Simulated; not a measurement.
# Ca2Mg4As4, PBE: a self-consistent calculation at fixed positions

Program: an electronic-structure code (development build), plane waves with its own PAW datasets. The cell is a slab in vacuum. It was generated, and needn't be a real material.

## Input

Lengths are in Å, energies in eV and positions fractional. Keys for the starting density, mixing and convergence are left out.

```yaml
crystal:
  lattice:
    - [4.413516, 0.0, 0.0]
    - [-0.018816, 7.262289, 0.0]
    - [0.0, 0.0, 21.52260078]
  atoms:
    - { symbol: Ca, position: [0.402845, 0.015087, 0.47046155] }
    - { symbol: Ca, position: [0.892807, 0.043537, 0.64773829] }
    - { symbol: Mg, position: [0.393322, 0.678689, 0.359939] }
    - { symbol: Mg, position: [0.952436, 0.636471, 0.53190197] }
    - { symbol: Mg, position: [0.862058, 0.373061, 0.41289525] }
    - { symbol: Mg, position: [0.425963, 0.361499, 0.59816797] }
    - { symbol: As, position: [0.474541, 0.249888, 0.35226171] }
    - { symbol: As, position: [0.91962, 0.239727, 0.54356757] }
    - { symbol: As, position: [0.855335, 0.725683, 0.41756702] }
    - { symbol: As, position: [0.355688, 0.728942, 0.59483178] }
kpoints:
  mp_grid: { grid: [4, 3, 1], shift: [0.0, 0.0, 0.0] }
magnetization:
  spin_polarized: false
scf:
  occupations: { method: fermi_dirac }
hamiltonian:
  pseudopotentials: { kind: paw }
  xc: pbe
basis:
  ecutwfc: 420
efield:
  axis: 3
  dipole_correction: true
  amplitude: 0.207
```

## Result

- Free energy: -30756.7887 eV per cell, -3075.6789 eV per atom (its zero depends on the PAW datasets)
- Energy extrapolated to zero smearing: -30756.7120 eV per cell
- Valence electrons: 120
- k-points at the start of the run: 7
- Spin: not polarised

Electrons near each atom are the smooth valence density's integral over a sphere (radii in Å: Ca 1.40, Mg 1.40, As 1.40). The spheres may overlap, only waves up to 11 Å⁻¹ are summed, and the values aren't ionic charges.

| Atom | Electrons |
|---|---|
| Ca 1 | 8.36 |
| Ca 2 | 8.41 |
| Mg 3 | 8.86 |
| Mg 4 | 9.06 |
| Mg 5 | 9.07 |
| Mg 6 | 8.93 |
| As 7 | 13.91 |
| As 8 | 14.17 |
| As 9 | 14.23 |
| As 10 | 14.07 |

Long-wave Fourier components of the smooth valence density, as its integral over the cell times exp(-iG·r), in electrons:

| h k l | d, Å | Re | Im |
|---|---|---|---|
| 0 0 1 | 21.523 | -96.6 | -6.04 |
| 0 0 2 | 10.761 | 41.9 | 4.89 |
| 0 1 0 | 7.262 | -8.43 | -1.87 |
| 0 0 3 | 7.174 | 10.7 | 4.07 |
| 0 1 1 | 6.881 | 6.35 | 6.62 |
| 0 1 -1 | 6.881 | 9.01 | -7.09 |
| 0 1 2 | 6.020 | -5.52 | -3.13 |
| 0 1 -2 | 6.020 | -4.03 | 10.4 |
| 0 0 4 | 5.381 | -35.8 | -14.5 |
| 0 1 3 | 5.104 | 4.85 | -4.05 |
| 0 1 -3 | 5.104 | -7.01 | -1.91 |
| 1 0 0 | 4.413 | -2.28 | 4.31 |
| 1 0 1 | 4.324 | 0.83 | 4.40 |
| 1 0 -1 | 4.324 | -7.04 | -14.6 |

This state isn't known to be the ground state.
